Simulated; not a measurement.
# Co2HoGe2, r2SCAN: a self-consistent calculation at fixed positions

Program: an electronic-structure code (development build), plane waves with its own PAW datasets. The cell is a known structure type with other elements put in, at an estimated volume. It was generated, and needn't be a real material.

## Input

Lengths are in Å, energies in eV and positions fractional. Keys for the starting density, mixing and convergence are left out.

```yaml
crystal:
  lattice:
    - [0.0, 4.16028391, 0.0]
    - [4.16028391, 0.0, 0.0]
    - [2.08014145, 2.08014145, -4.86844812]
  atoms:
    - { symbol: Co, position: [0.75, 0.25, 0.5], spin: 3.0 }
    - { symbol: Co, position: [0.25, 0.75, 0.5], spin: 3.0 }
    - { symbol: Ho, position: [0.0, 0.0, 0.0], spin: 4.0 }
    - { symbol: Ge, position: [0.369, 0.369, 0.262] }
    - { symbol: Ge, position: [0.631, 0.631, 0.738] }
kpoints:
  mp_grid: { grid: [5, 5, 4], shift: [0.0, 0.0, 0.5] }
magnetization:
  spin_polarized: true
scf:
  occupations: { method: fermi_dirac }
hamiltonian:
  pseudopotentials: { kind: paw }
  xc: r2scan
basis:
  ecutwfc: 500
```

## Result

- Free energy: -30203.4027 eV per cell, -6040.6805 eV per atom (its zero depends on the PAW datasets)
- Energy extrapolated to zero smearing: -30203.3272 eV per cell
- Valence electrons: 83
- k-points at the start of the run: 50 (the crystal's symmetry wasn't imposed)
- Spin: collinear
- Total spin moment of the cell: about 5.5 μB

Electrons near each atom are the smooth valence density's integral over a sphere (radii in Å: Co 1.39, Ho 1.40, Ge 1.40). The spheres may overlap, only waves up to 11 Å⁻¹ are summed, and the values aren't ionic charges. The spin moments are the program's own, from other spheres that don't overlap.

| Atom | Electrons | Spin moment, μB |
|---|---|---|
| Co 1 | 16.90 | 0.95 |
| Co 2 | 16.90 | 0.95 |
| Ho 3 | 18.74 | 3.81 |
| Ge 4 | 13.39 | -0.03 |
| Ge 5 | 13.39 | -0.03 |

Long-wave Fourier components of the smooth valence density, as its integral over the cell times exp(-iG·r), in electrons:

| h k l | d, Å | Re | Im |
|---|---|---|---|
| 0 0 1 | 4.868 | -14.8 | 0.00 |
| 0 1 0 | 3.826 | 0.61 | 0.00 |
| 1 0 0 | 3.826 | 0.61 | 0.00 |
| 0 1 1 | 3.826 | 0.61 | 0.00 |
| 1 0 1 | 3.826 | 0.61 | 0.00 |
| 1 -1 0 | 2.942 | 7.35 | 0.00 |
| 1 1 1 | 2.942 | 7.34 | 0.00 |
| 0 1 -1 | 2.559 | 25.6 | 0.00 |
| 1 0 -1 | 2.559 | 25.6 | 0.00 |
| 0 1 2 | 2.559 | 25.6 | 0.00 |
| 1 0 2 | 2.559 | 25.6 | 0.00 |
| 1 1 0 | 2.518 | 33.2 | 0.00 |
| 1 -1 1 | 2.518 | 33.2 | 0.00 |
| 1 -1 -1 | 2.518 | 33.2 | 0.00 |

This state isn't known to be the ground state. An open f shell has many self-consistent states, and a run often ends in a higher one.
